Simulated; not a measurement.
# O8Cd4Sn2, a composed functional: a self-consistent calculation at fixed positions

Program: an electronic-structure code (development build), plane waves with its own PAW datasets. The cell is disordered. It was generated, and needn't be a real material.

## Input

Lengths are in Å, energies in eV and positions fractional. Keys for the starting density, mixing and convergence are left out.

```yaml
crystal:
  lattice:
    - [5.318459, -0.716203, -0.051779]
    - [-0.665965, 6.432483, 0.227929]
    - [1.437329, 0.947642, 5.8885]
  atoms:
    - { symbol: O, position: [0.648074, 0.631925, 0.736652] }
    - { symbol: O, position: [0.054893, 0.027153, 0.927967] }
    - { symbol: O, position: [0.926508, 0.358599, 0.860851] }
    - { symbol: O, position: [0.891157, 0.707009, 0.24503] }
    - { symbol: Cd, position: [0.607837, 0.925611, 0.151647] }
    - { symbol: Cd, position: [0.463211, 0.450986, 0.327262] }
    - { symbol: Cd, position: [0.230949, 0.630753, 0.979264] }
    - { symbol: Cd, position: [0.133847, 0.712382, 0.53185] }
    - { symbol: Sn, position: [0.45874, 0.272144, 0.922821] }
    - { symbol: Sn, position: [0.820679, 0.249088, 0.512824] }
    - { symbol: O, position: [0.17449, 0.256024, 0.680729] }
    - { symbol: O, position: [0.763193, 0.846341, 0.478894] }
    - { symbol: O, position: [0.868199, 0.759954, 0.899575] }
    - { symbol: O, position: [0.149041, 0.974451, 0.201893] }
kpoints:
  mp_grid: { grid: [4, 3, 3], shift: [0.0, 0.0, 0.5] }
magnetization:
  spin_polarized: false
scf:
  occupations: { method: fermi_dirac }
  lower_state_search: "off"
hamiltonian:
  pseudopotentials: { kind: paw }
  xc: { exchange: r2scan, correlation: pbesol }
basis:
  ecutwfc: 500
```

## Result

- Free energy: -49734.9100 eV per cell, -3552.4936 eV per atom (its zero depends on the PAW datasets)
- Energy extrapolated to zero smearing: -49734.8013 eV per cell
- Valence electrons: 156
- k-points at the start of the run: 19
- Spin: not polarised

Electrons near each atom are the smooth valence density's integral over a sphere (radii in Å: O 0.95, Cd 1.40, Sn 1.40). The spheres may overlap, only waves up to 11 Å⁻¹ are summed, and the values aren't ionic charges.

| Atom | Electrons |
|---|---|
| O 1 | 5.47 |
| O 2 | 5.43 |
| O 3 | 5.52 |
| O 4 | 5.50 |
| Cd 5 | 18.67 |
| Cd 6 | 18.75 |
| Cd 7 | 18.66 |
| Cd 8 | 18.61 |
| Sn 9 | 12.20 |
| Sn 10 | 12.05 |
| O 11 | 5.52 |
| O 12 | 5.44 |
| O 13 | 5.42 |
| O 14 | 5.47 |

Long-wave Fourier components of the smooth valence density, as its integral over the cell times exp(-iG·r), in electrons:

| h k l | d, Å | Re | Im |
|---|---|---|---|
| 0 1 0 | 6.133 | -13.6 | 19.1 |
| 0 0 1 | 5.859 | 7.46 | -8.95 |
| 1 0 0 | 5.050 | -1.83 | -7.09 |
| 0 1 1 | 4.801 | 19.6 | -5.85 |
| 1 -1 0 | 4.570 | -0.36 | 3.60 |
| 1 0 1 | 4.412 | -5.29 | 12.3 |
| 0 1 -1 | 3.834 | -1.54 | 10.9 |
| 1 -1 1 | 3.717 | 5.57 | -0.75 |
| 1 -1 -1 | 3.499 | -4.07 | 12.1 |
| 1 1 1 | 3.459 | -4.96 | 3.22 |
| 1 1 0 | 3.456 | 13.5 | 31.0 |
| 1 0 -1 | 3.424 | -15.9 | -28.4 |
| 0 2 0 | 3.067 | -17.1 | 3.76 |
| 1 -2 0 | 3.019 | -0.20 | 17.2 |

This state isn't known to be the ground state.
